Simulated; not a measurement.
# B2Fe2Sc, a composed functional: a self-consistent calculation at fixed positions

Program: an electronic-structure code (development build), plane waves with its own PAW datasets. The cell is a known structure type with other elements put in, then strained and with its atoms displaced. It was generated, and needn't be a real material.

## Input

Lengths are in Å, energies in eV and positions fractional. Keys for the starting density, mixing and convergence are left out.

```yaml
crystal:
  lattice:
    - [0.01284, 3.325234, 0.049398]
    - [3.343402, 0.01284, -0.005637]
    - [1.685653, 1.603036, -4.40635]
  atoms:
    - { symbol: B, position: [0.413626, 0.358558, 0.228175] }
    - { symbol: B, position: [0.568039, 0.646618, 0.749446] }
    - { symbol: Fe, position: [0.75717, 0.212284, 0.515905] }
    - { symbol: Fe, position: [0.263846, 0.740459, 0.495443] }
    - { symbol: Sc, position: [0.979408, 0.995676, 0.011065] }
kpoints:
  mp_grid: { grid: [6, 6, 4], shift: [0.0, 0.5, 0.0] }
magnetization:
  spin_polarized: false
scf:
  occupations: { method: fermi_dirac }
  lower_state_search: "off"
hamiltonian:
  pseudopotentials: { kind: paw }
  xc: { exchange: rpw86, correlation: pbe }
basis:
  ecutwfc: 420
```

## Result

- Free energy: -11485.3883 eV per cell, -2297.0777 eV per atom (its zero depends on the PAW datasets)
- Energy extrapolated to zero smearing: -11485.3011 eV per cell
- Valence electrons: 49
- k-points at the start of the run: 72
- Spin: not polarised

Electrons near each atom are the smooth valence density's integral over a sphere (radii in Å: B 1.15, Fe 1.40, Sc 1.40). The spheres may overlap, only waves up to 11 Å⁻¹ are summed, and the values aren't ionic charges.

| Atom | Electrons |
|---|---|
| B 1 | 3.15 |
| B 2 | 3.48 |
| Fe 3 | 16.88 |
| Fe 4 | 16.94 |
| Sc 5 | 9.91 |

Long-wave Fourier components of the smooth valence density, as its integral over the cell times exp(-iG·r), in electrons:

| h k l | d, Å | Re | Im |
|---|---|---|---|
| 0 0 1 | 4.427 | -18.6 | 0.41 |
| 1 0 0 | 3.143 | 3.33 | 0.75 |
| 0 1 1 | 3.131 | 3.51 | -0.50 |
| 0 1 0 | 3.124 | 6.83 | 0.53 |
| 1 0 1 | 3.082 | 4.00 | 0.29 |
| 1 1 1 | 2.366 | -12.7 | -0.26 |
| 1 -1 0 | 2.348 | -12.3 | 4.80 |
| 1 0 -1 | 2.240 | 6.89 | 0.89 |
| 0 1 2 | 2.216 | 4.70 | -0.49 |
| 0 0 2 | 2.213 | 21.2 | -2.19 |
| 0 1 -1 | 2.209 | 3.01 | -0.19 |
| 1 0 2 | 2.175 | 7.64 | -0.05 |
| 1 1 0 | 2.103 | 21.9 | 2.11 |
| 1 -1 -1 | 2.095 | 22.1 | -2.42 |

This state isn't known to be the ground state.
